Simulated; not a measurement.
# Si2Cd2Ba, PBE: a self-consistent calculation at fixed positions

Program: an electronic-structure code (development build), plane waves with its own PAW datasets. The cell is a known structure type with other elements put in, at an estimated volume. It was generated, and needn't be a real material.

## Input

Lengths are in Å, energies in eV and positions fractional. Keys for the starting density, mixing and convergence are left out.

```yaml
crystal:
  lattice:
    - [2.344882, 4.061451, 0.0]
    - [-2.344882, 4.061451, 0.0]
    - [0.0, 0.0, 7.932069]
  atoms:
    - { symbol: Si, position: [0.3333, 0.3334, 0.2641] }
    - { symbol: Si, position: [0.6667, 0.6666, 0.7359] }
    - { symbol: Cd, position: [0.3333, 0.3334, 0.6274] }
    - { symbol: Cd, position: [0.6667, 0.6666, 0.3726] }
    - { symbol: Ba, position: [0.0, 0.0, 0.0] }
kpoints:
  mp_grid: { grid: [5, 5, 3], shift: [0.0, 0.0, 0.0] }
magnetization:
  spin_polarized: false
scf:
  occupations: { method: fermi_dirac, width: 0.018 }
  lower_state_search: "off"
hamiltonian:
  pseudopotentials: { kind: paw }
  xc: pbe
basis:
  ecutwfc: 420
```

## Result

- Free energy: -23729.9794 eV per cell, -4745.9959 eV per atom (its zero depends on the PAW datasets)
- Energy extrapolated to zero smearing: -23729.9772 eV per cell
- Valence electrons: 58
- k-points at the start of the run: 24
- Spin: not polarised

Electrons near each atom are the smooth valence density's integral over a sphere (radii in Å: Si 1.40, Cd 1.40, Ba 1.40). The spheres may overlap, only waves up to 11 Å⁻¹ are summed, and the values aren't ionic charges.

| Atom | Electrons |
|---|---|
| Si 1 | 2.99 |
| Si 2 | 2.99 |
| Cd 3 | 18.67 |
| Cd 4 | 18.67 |
| Ba 5 | 7.36 |

Long-wave Fourier components of the smooth valence density, as its integral over the cell times exp(-iG·r), in electrons:

| h k l | d, Å | Re | Im |
|---|---|---|---|
| 0 0 1 | 7.932 | -18.4 | 0.00 |
| 0 1 0 | 4.061 | -12.6 | 0.00 |
| 1 0 0 | 4.061 | -12.6 | 0.00 |
| 1 1 0 | 4.061 | -12.6 | 0.00 |
| 0 0 2 | 3.966 | 0.33 | 0.00 |
| 0 1 1 | 3.615 | 30.9 | 0.00 |
| 0 1 -1 | 3.615 | -0.70 | 0.00 |
| 1 0 1 | 3.615 | 30.9 | 0.00 |
| 1 0 -1 | 3.615 | -0.72 | 0.00 |
| 1 1 1 | 3.615 | -0.72 | 0.00 |
| 1 1 -1 | 3.615 | 30.9 | 0.00 |
| 0 1 2 | 2.837 | -17.8 | 0.00 |
| 0 1 -2 | 2.837 | 26.5 | 0.00 |
| 1 0 2 | 2.837 | -17.8 | 0.00 |

This state isn't known to be the ground state.
